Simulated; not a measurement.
# Tb3Mn3SiGa2, PBE: a self-consistent calculation at fixed positions

Program: an electronic-structure code (development build), plane waves with its own PAW datasets. The cell matches entry 1532926 of the Crystallography Open Database, at 0.977 times its volume per atom.

## Input

Lengths are in Å, energies in eV and positions fractional. Keys for the starting density, mixing and convergence are left out.

```yaml
crystal:
  lattice:
    - [6.936136, 0.0, 0.0]
    - [-3.468068, 6.006872, 0.0]
    - [0.0, 0.0, 4.241065]
  atoms:
    - { symbol: Tb, position: [0.564, 0.0, 0.5] }
    - { symbol: Tb, position: [0.436, 0.436, 0.5] }
    - { symbol: Tb, position: [1.0, 0.564, 0.5] }
    - { symbol: Mn, position: [0.244, 0.0, 0.0] }
    - { symbol: Mn, position: [0.756, 0.756, 0.0] }
    - { symbol: Mn, position: [0.0, 0.244, 0.0] }
    - { symbol: Si, position: [0.0, 0.0, 0.5] }
    - { symbol: Ga, position: [0.3333, 0.6667, 0.0] }
    - { symbol: Ga, position: [0.6667, 0.3333, 0.0] }
kpoints:
  mp_grid: { grid: [3, 3, 4], shift: [0.0, 0.0, 0.0] }
magnetization:
  spin_polarized: false
scf:
  occupations: { method: fermi_dirac }
  lower_state_search: "off"
hamiltonian:
  pseudopotentials: { kind: paw }
  xc: pbe
basis:
  ecutwfc: 420
```

## Result

- Free energy: -49714.2944 eV per cell, -5523.8105 eV per atom (its zero depends on the PAW datasets)
- Energy extrapolated to zero smearing: -49713.0239 eV per cell
- Valence electrons: 132
- k-points at the start of the run: 12
- Spin: not polarised

Electrons near each atom are the smooth valence density's integral over a sphere (radii in Å: Tb 1.40, Mn 1.40, Si 1.40, Ga 1.40). The spheres may overlap, only waves up to 11 Å⁻¹ are summed, and the values aren't ionic charges.

| Atom | Electrons |
|---|---|
| Tb 1 | 16.90 |
| Tb 2 | 16.90 |
| Tb 3 | 16.90 |
| Mn 4 | 14.27 |
| Mn 5 | 14.27 |
| Mn 6 | 14.27 |
| Si 7 | 3.18 |
| Ga 8 | 12.21 |
| Ga 9 | 12.21 |

Long-wave Fourier components of the smooth valence density, as its integral over the cell times exp(-iG·r), in electrons:

| h k l | d, Å | Re | Im |
|---|---|---|---|
| 0 1 0 | 6.007 | -7.98 | 0.00 |
| 1 0 0 | 6.007 | -7.98 | 0.00 |
| 1 -1 0 | 6.007 | -7.99 | 0.00 |
| 0 0 1 | 4.241 | 13.0 | 0.00 |
| 1 1 0 | 3.468 | -4.07 | -2.37 |
| 1 -2 0 | 3.468 | -4.07 | -2.37 |
| 2 -1 0 | 3.468 | -4.07 | 2.37 |
| 0 1 1 | 3.465 | 11.6 | 0.00 |
| 0 1 -1 | 3.465 | 11.6 | 0.00 |
| 1 0 1 | 3.465 | 11.6 | 0.00 |
| 1 0 -1 | 3.465 | 11.6 | 0.00 |
| 1 -1 1 | 3.465 | 11.6 | 0.00 |
| 1 -1 -1 | 3.465 | 11.6 | 0.00 |
| 0 2 0 | 3.003 | 9.40 | 0.00 |

This state isn't known to be the ground state.
